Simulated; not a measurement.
# SnCaPt, PBE: a self-consistent calculation at fixed positions

Program: an electronic-structure code (development build), plane waves with its own PAW datasets. The cell is a known structure type with other elements put in, then strained and with its atoms displaced. It was generated, and needn't be a real material.

## Input

Lengths are in Å, energies in eV and positions fractional. Keys for the starting density, mixing and convergence are left out.

```yaml
crystal:
  lattice:
    - [0.10687, 3.517296, 3.409244]
    - [3.359339, 0.137376, 3.378738]
    - [3.400793, 3.528244, 0.095922]
  atoms:
    - { symbol: Sn, position: [0.505105, 0.472134, 0.536894] }
    - { symbol: Ca, position: [0.057493, 0.942099, 0.01494] }
    - { symbol: Pt, position: [0.236279, 0.191511, 0.287838] }
kpoints:
  mp_grid: { grid: [5, 5, 5], shift: [0.0, 0.5, 0.0] }
magnetization:
  spin_polarized: false
scf:
  occupations: { method: methfessel_paxton, width: 0.0172 }
  lower_state_search: "off"
hamiltonian:
  pseudopotentials: { kind: paw }
  xc: pbe
basis:
  ecutwfc: 420
```

## Result

- Free energy: -20366.1760 eV per cell, -6788.7253 eV per atom (its zero depends on the PAW datasets)
- Energy extrapolated to zero smearing: -20366.1760 eV per cell
- Valence electrons: 42
- k-points at the start of the run: 63
- Spin: not polarised

Electrons near each atom are the smooth valence density's integral over a sphere (radii in Å: Sn 1.40, Ca 1.40, Pt 1.40). The spheres may overlap, only waves up to 11 Å⁻¹ are summed, and the values aren't ionic charges.

| Atom | Electrons |
|---|---|
| Sn 1 | 12.22 |
| Ca 2 | 8.55 |
| Pt 3 | 16.98 |

Long-wave Fourier components of the smooth valence density, as its integral over the cell times exp(-iG·r), in electrons:

| h k l | d, Å | Re | Im |
|---|---|---|---|
| 1 1 1 | 4.026 | -6.05 | 13.5 |
| 0 0 1 | 3.877 | -5.95 | -11.2 |
| 1 0 0 | 3.860 | -2.31 | -15.2 |
| 0 1 0 | 3.817 | 1.40 | -11.6 |
| 1 0 1 | 3.450 | 2.27 | -3.26 |
| 1 1 0 | 3.344 | 4.15 | -3.96 |
| 0 1 1 | 3.324 | 2.87 | -0.42 |
| 1 1 2 | 2.447 | 19.5 | -3.14 |
| 2 1 1 | 2.446 | 19.0 | -0.26 |
| 1 2 1 | 2.379 | 17.7 | 6.34 |
| 0 1 -1 | 2.358 | 16.6 | 9.16 |
| 1 -1 0 | 2.344 | 17.3 | -6.51 |
| 1 0 -1 | 2.336 | 18.1 | 2.67 |
| 2 1 2 | 2.119 | -1.47 | -7.01 |

This state isn't known to be the ground state.
